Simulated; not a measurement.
# B2Er, r2SCAN: a self-consistent calculation at fixed positions

Program: an electronic-structure code (development build), plane waves with its own PAW datasets. The cell is a slab in vacuum. It was generated, and needn't be a real material.

## Input

Lengths are in Å, energies in eV and positions fractional. Keys for the starting density, mixing and convergence are left out.

```yaml
crystal:
  lattice:
    - [3.233945, 0.0, 0.0]
    - [1.657041, -2.818757, 0.0]
    - [0.0, 0.0, 18.99122418]
  atoms:
    - { symbol: B, position: [0.334257, 0.353257, 0.44757515] }
    - { symbol: B, position: [0.701289, 0.665421, 0.45192952] }
    - { symbol: Er, position: [0.02703, 0.970122, 0.55242485], spin: 3.0 }
kpoints:
  mp_grid: { grid: [6, 6, 1], shift: [0.5, 0.0, 0.0] }
magnetization:
  spin_polarized: true
scf:
  occupations: { method: fermi_dirac, width: 0.0334 }
hamiltonian:
  pseudopotentials: { kind: paw }
  xc: r2scan
efield:
  axis: 3
  dipole_correction: true
basis:
  ecutwfc: 500
```

## Result

- Free energy: -12411.0491 eV per cell, -4137.0164 eV per atom (its zero depends on the PAW datasets)
- Energy extrapolated to zero smearing: -12411.0454 eV per cell
- Valence electrons: 28
- k-points at the start of the run: 18
- Spin: collinear
- Total spin moment of the cell: about 3.9 μB

Electrons near each atom are the smooth valence density's integral over a sphere (radii in Å: B 1.15, Er 1.40). The spheres may overlap, only waves up to 11 Å⁻¹ are summed, and the values aren't ionic charges. The spin moments are the program's own, from other spheres that don't overlap.

| Atom | Electrons | Spin moment, μB |
|---|---|---|
| B 1 | 2.79 | 0.08 |
| B 2 | 2.84 | 0.06 |
| Er 3 | 20.00 | 3.04 |

Long-wave Fourier components of the smooth valence density, as its integral over the cell times exp(-iG·r), in electrons:

| h k l | d, Å | Re | Im |
|---|---|---|---|
| 0 0 1 | 18.991 | -26.1 | 5.15 |
| 0 0 2 | 9.496 | 20.9 | -9.41 |
| 0 0 3 | 6.330 | -13.8 | 12.2 |
| 0 0 4 | 4.748 | 6.01 | -13.3 |
| 0 0 5 | 3.798 | 1.08 | 12.8 |
| 0 0 6 | 3.165 | -6.66 | -10.9 |
| 1 1 0 | 2.822 | 12.4 | 0.45 |
| 0 1 0 | 2.819 | 12.1 | 2.67 |
| 1 1 1 | 2.792 | -11.7 | 4.33 |
| 1 1 -1 | 2.792 | -11.7 | -5.16 |
| 0 1 1 | 2.788 | -12.2 | 2.18 |
| 0 1 -1 | 2.788 | -10.6 | -7.21 |
| 1 0 0 | 2.788 | 12.5 | -2.18 |
| 1 0 1 | 2.758 | -11.0 | 6.56 |

This state isn't known to be the ground state. An open f shell has many self-consistent states, and a run often ends in a higher one.
